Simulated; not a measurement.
# Ru2Ga2Si2, a composed functional: a self-consistent calculation at fixed positions

Program: an electronic-structure code (development build), plane waves with its own PAW datasets. The cell is a known structure type with other elements put in, then strained and with its atoms displaced. It was generated, and needn't be a real material.

## Input

Lengths are in Å, energies in eV and positions fractional. Keys for the starting density, mixing and convergence are left out.

```yaml
crystal:
  lattice:
    - [3.19008, -0.02893, -0.08266]
    - [-0.02893, 3.212203, 0.004582]
    - [-0.208423, 0.011552, 8.034672]
  atoms:
    - { symbol: Ru, position: [0.727196, 0.819289, 0.739281] }
    - { symbol: Ru, position: [0.259958, 0.197322, 0.278132] }
    - { symbol: Ga, position: [0.197586, 0.237737, 0.911504] }
    - { symbol: Ga, position: [0.754939, 0.711145, 0.080681] }
    - { symbol: Si, position: [0.758837, 0.748835, 0.427951] }
    - { symbol: Si, position: [0.274919, 0.288242, 0.580453] }
kpoints:
  mp_grid: { grid: [4, 4, 1], shift: [0, 0, 0] }
magnetization:
  spin_polarized: false
scf:
  occupations: { method: fermi_dirac, width: 0.0144 }
hamiltonian:
  pseudopotentials: { kind: paw }
  xc:
    exchange: hjs_pbesol
    correlation: pbesol
    exx: { coeff: 0.336, omega: 0.286 }
basis:
  ecutwfc: 420
```

## Result

The hybrid ran on the mesh above. Its free energy and density were then corrected to a 6×6×3 mesh, by adding the change that a PBEsol run showed between the two meshes.

- Free energy: -20459.3238 eV per cell, -3409.8873 eV per atom (its zero depends on the PAW datasets)
- Valence electrons: 66
- k-points at the start of the run: 10
- Spin: not polarised

Electrons near each atom are the smooth valence density's integral over a sphere (radii in Å: Ru 1.40, Ga 1.40, Si 1.40). The spheres may overlap, only waves up to 11 Å⁻¹ are summed, and the values aren't ionic charges.

| Atom | Electrons |
|---|---|
| Ru 1 | 15.48 |
| Ru 2 | 15.41 |
| Ga 3 | 12.42 |
| Ga 4 | 12.25 |
| Si 5 | 3.80 |
| Si 6 | 3.82 |

Long-wave Fourier components of the smooth valence density, as its integral over the cell times exp(-iG·r), in electrons:

| h k l | d, Å | Re | Im |
|---|---|---|---|
| 0 0 1 | 8.027 | 11.5 | 0.87 |
| 0 0 2 | 4.013 | -10.7 | 2.94 |
| 0 1 0 | 3.212 | 5.89 | -0.62 |
| 1 0 0 | 3.187 | 1.06 | 0.43 |
| 1 0 -1 | 3.016 | 12.5 | 1.17 |
| 0 1 1 | 2.984 | -9.64 | 3.28 |
| 0 1 -1 | 2.980 | 5.74 | -1.32 |
| 1 0 1 | 2.910 | -6.00 | 2.16 |
| 0 0 3 | 2.675 | 5.62 | -1.06 |
| 1 0 -2 | 2.561 | -14.2 | -1.71 |
| 0 1 2 | 2.510 | 10.2 | 3.36 |
| 0 1 -2 | 2.505 | -23.4 | -2.28 |
| 1 0 2 | 2.435 | 19.5 | 2.75 |
| 1 -1 0 | 2.283 | 27.7 | 0.99 |

This state isn't known to be the ground state.
